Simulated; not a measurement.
# Re3Li8, PBEsol: a self-consistent calculation at fixed positions

Program: an electronic-structure code (development build), plane waves with its own PAW datasets. The cell is a known structure type with other elements put in, then strained and with its atoms displaced. It was generated, and needn't be a real material.

## Input

Lengths are in Å, energies in eV and positions fractional. Keys for the starting density, mixing and convergence are left out.

```yaml
crystal:
  lattice:
    - [4.387569, 0.013141, -0.016868]
    - [-2.182404, 3.717364, 0.025724]
    - [-2.227873, 1.279577, 9.754731]
  atoms:
    - { symbol: Re, position: [0.960216, 0.037697, 0.997849] }
    - { symbol: Li, position: [0.257154, 0.752813, 0.820424] }
    - { symbol: Li, position: [0.690992, 0.255523, 0.194096] }
    - { symbol: Li, position: [0.326985, 0.704603, 0.091907] }
    - { symbol: Li, position: [0.650583, 0.416181, 0.911307] }
    - { symbol: Li, position: [0.064904, 0.850563, 0.269827] }
    - { symbol: Li, position: [0.906756, 0.094068, 0.745015] }
    - { symbol: Re, position: [0.44049, 0.590977, 0.370564] }
    - { symbol: Re, position: [0.541168, 0.470245, 0.640669] }
    - { symbol: Li, position: [0.161031, 0.857182, 0.542403] }
    - { symbol: Li, position: [0.811682, 0.151126, 0.43811] }
kpoints:
  mp_grid: { grid: [5, 5, 2], shift: [0.0, 0.0, 0.0] }
magnetization:
  spin_polarized: false
scf:
  occupations: { method: gaussian, width: 0.1335 }
  lower_state_search: "off"
hamiltonian:
  pseudopotentials: { kind: paw }
  xc: pbesol
basis:
  ecutwfc: 420
```

## Result

- Free energy: -33824.7855 eV per cell, -3074.9805 eV per atom (its zero depends on the PAW datasets)
- Energy extrapolated to zero smearing: -33824.7336 eV per cell
- Valence electrons: 69
- k-points at the start of the run: 26
- Spin: not polarised

Electrons near each atom are the smooth valence density's integral over a sphere (radii in Å: Re 1.40, Li 1.40). The spheres may overlap, only waves up to 11 Å⁻¹ are summed, and the values aren't ionic charges.

| Atom | Electrons |
|---|---|
| Re 1 | 13.33 |
| Li 2 | 2.84 |
| Li 3 | 2.84 |
| Li 4 | 3.08 |
| Li 5 | 3.16 |
| Li 6 | 3.19 |
| Li 7 | 3.14 |
| Re 8 | 13.45 |
| Re 9 | 13.35 |
| Li 10 | 3.01 |
| Li 11 | 3.24 |

Long-wave Fourier components of the smooth valence density, as its integral over the cell times exp(-iG·r), in electrons:

| h k l | d, Å | Re | Im |
|---|---|---|---|
| 0 0 1 | 9.740 | -3.36 | 0.40 |
| 0 0 2 | 4.870 | 6.66 | 1.75 |
| 1 0 0 | 3.758 | -6.70 | 1.61 |
| 1 -1 -1 | 3.745 | -9.34 | -2.85 |
| 0 1 0 | 3.690 | -5.24 | 2.69 |
| 1 0 -1 | 3.671 | 21.2 | 3.20 |
| 1 -1 0 | 3.641 | 17.3 | 6.65 |
| 0 1 1 | 3.616 | 21.4 | -5.47 |
| 1 -1 -2 | 3.366 | 16.4 | 6.29 |
| 1 0 1 | 3.362 | 13.0 | 2.59 |
| 0 1 -1 | 3.305 | 10.8 | -2.32 |
| 0 0 3 | 3.247 | 18.1 | -1.21 |
| 1 0 -2 | 3.183 | 5.09 | 0.39 |
| 0 1 2 | 3.154 | 3.58 | -0.92 |

This state isn't known to be the ground state.
